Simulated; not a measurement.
# Al3, a composed functional: a self-consistent calculation at fixed positions

Program: an electronic-structure code (development build), plane waves with its own PAW datasets. The cell is a crystal's, with a point defect. It was generated, and needn't be a real material.

## Input

Lengths are in Å, energies in eV and positions fractional. Keys for the starting density, mixing and convergence are left out.

```yaml
crystal:
  lattice:
    - [4.232767, -0.113908, -0.071709]
    - [-0.113908, 4.041318, -0.116507]
    - [-0.071709, -0.116507, 3.977109]
  atoms:
    - { symbol: Al, position: [0.011249, 0.508874, 0.514057] }
    - { symbol: Al, position: [0.493168, 0.001136, 0.49704] }
    - { symbol: Al, position: [0.49, 0.499056, 0.01181] }
kpoints:
  mp_grid: { grid: [4, 5, 5], shift: [0.0, 0.5, 0.5] }
magnetization:
  spin_polarized: false
scf:
  occupations: { method: cold, width: 0.1178 }
  lower_state_search: "off"
hamiltonian:
  pseudopotentials: { kind: paw }
  xc: { exchange: r2scan, correlation: pbe }
basis:
  ecutwfc: 500
```

## Result

- Free energy: -1620.0709 eV per cell, -540.0236 eV per atom (its zero depends on the PAW datasets)
- Energy extrapolated to zero smearing: -1620.0706 eV per cell
- Valence electrons: 9
- k-points at the start of the run: 51
- Spin: not polarised

Electrons near each atom are the smooth valence density's integral over a sphere (radii in Å: Al 1.40). The spheres may overlap, only waves up to 11 Å⁻¹ are summed, and the values aren't ionic charges.

| Atom | Electrons |
|---|---|
| Al 1 | 1.84 |
| Al 2 | 1.91 |
| Al 3 | 1.93 |

Long-wave Fourier components of the smooth valence density, as its integral over the cell times exp(-iG·r), in electrons:

| h k l | d, Å | Re | Im |
|---|---|---|---|
| 1 0 0 | 4.226 | -1.32 | -0.25 |
| 0 1 0 | 4.031 | -1.15 | 0.05 |
| 0 0 1 | 3.970 | -1.10 | -0.02 |
| 1 -1 0 | 3.003 | -0.39 | 0.02 |
| 1 0 -1 | 2.949 | -0.34 | -0.05 |
| 0 1 -1 | 2.917 | -0.32 | -0.01 |
| 1 0 1 | 2.841 | -0.22 | 0.10 |
| 1 1 0 | 2.838 | -0.20 | 0.07 |
| 0 1 1 | 2.748 | -0.12 | -0.04 |
| 1 -1 1 | 2.416 | 0.13 | 0.00 |
| 1 1 -1 | 2.385 | 0.06 | 0.01 |
| 1 -1 -1 | 2.375 | 0.04 | 0.02 |
| 1 1 1 | 2.239 | -0.19 | 0.02 |
| 2 0 0 | 2.113 | -0.48 | 0.01 |

This state isn't known to be the ground state.
